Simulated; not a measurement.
# PtTl2Be5, PBE: a self-consistent calculation at fixed positions

Program: an electronic-structure code (development build), plane waves with its own PAW datasets. The cell is a crystal's, with a point defect. It was generated, and needn't be a real material.

## Input

Lengths are in Å, energies in eV and positions fractional. Keys for the starting density, mixing and convergence are left out.

```yaml
crystal:
  lattice:
    - [0.046365, 3.939647, 3.968334]
    - [3.988398, -0.011881, 4.02658]
    - [3.964525, 3.97402, 0.011992]
  atoms:
    - { symbol: Pt, position: [0.020318, 0.998416, 0.98501] }
    - { symbol: Tl, position: [0.23866, 0.261457, 0.254437] }
    - { symbol: Tl, position: [0.738864, 0.762679, 0.7385] }
    - { symbol: Be, position: [0.743914, 0.250916, 0.251107] }
    - { symbol: Be, position: [0.231346, 0.792797, 0.227272] }
    - { symbol: Be, position: [0.238435, 0.77532, 0.766492] }
    - { symbol: Be, position: [0.752462, 0.264841, 0.752936] }
    - { symbol: Be, position: [0.770761, 0.764435, 0.227159] }
kpoints:
  mp_grid: { grid: [4, 4, 4], shift: [0.0, 0.0, 0.0] }
magnetization:
  spin_polarized: false
scf:
  occupations: { method: tetrahedron }
  lower_state_search: "off"
hamiltonian:
  pseudopotentials: { kind: paw }
  xc: pbe
basis:
  ecutwfc: 420
```

## Result

- Free energy: -35866.7879 eV per cell, -4483.3485 eV per atom (its zero depends on the PAW datasets)
- Valence electrons: 54
- k-points at the start of the run: 36
- Spin: not polarised

Electrons near each atom are the smooth valence density's integral over a sphere (radii in Å: Pt 1.40, Tl 1.40, Be 1.31). The spheres may overlap, only waves up to 11 Å⁻¹ are summed, and the values aren't ionic charges.

| Atom | Electrons |
|---|---|
| Pt 1 | 18.04 |
| Tl 2 | 11.39 |
| Tl 3 | 11.39 |
| Be 4 | 1.99 |
| Be 5 | 2.95 |
| Be 6 | 3.30 |
| Be 7 | 2.18 |
| Be 8 | 2.40 |

Long-wave Fourier components of the smooth valence density, as its integral over the cell times exp(-iG·r), in electrons:

| h k l | d, Å | Re | Im |
|---|---|---|---|
| 0 1 0 | 4.619 | 15.0 | 1.28 |
| 1 1 1 | 4.601 | 15.8 | 0.81 |
| 0 0 1 | 4.582 | 13.8 | 0.20 |
| 1 0 0 | 4.530 | 14.6 | -0.71 |
| 1 1 0 | 3.991 | -1.48 | -1.57 |
| 1 0 1 | 3.962 | -3.17 | -2.31 |
| 0 1 1 | 3.953 | -3.28 | 2.45 |
| 1 2 1 | 2.834 | 22.8 | -0.72 |
| 0 1 -1 | 2.829 | 22.7 | -1.66 |
| 1 1 2 | 2.807 | 21.8 | 1.39 |
| 2 1 1 | 2.796 | 22.3 | -0.25 |
| 1 -1 0 | 2.790 | 21.5 | 0.06 |
| 1 0 -1 | 2.784 | 22.2 | -1.54 |
| 1 2 0 | 2.421 | 8.56 | -0.89 |

This state isn't known to be the ground state.
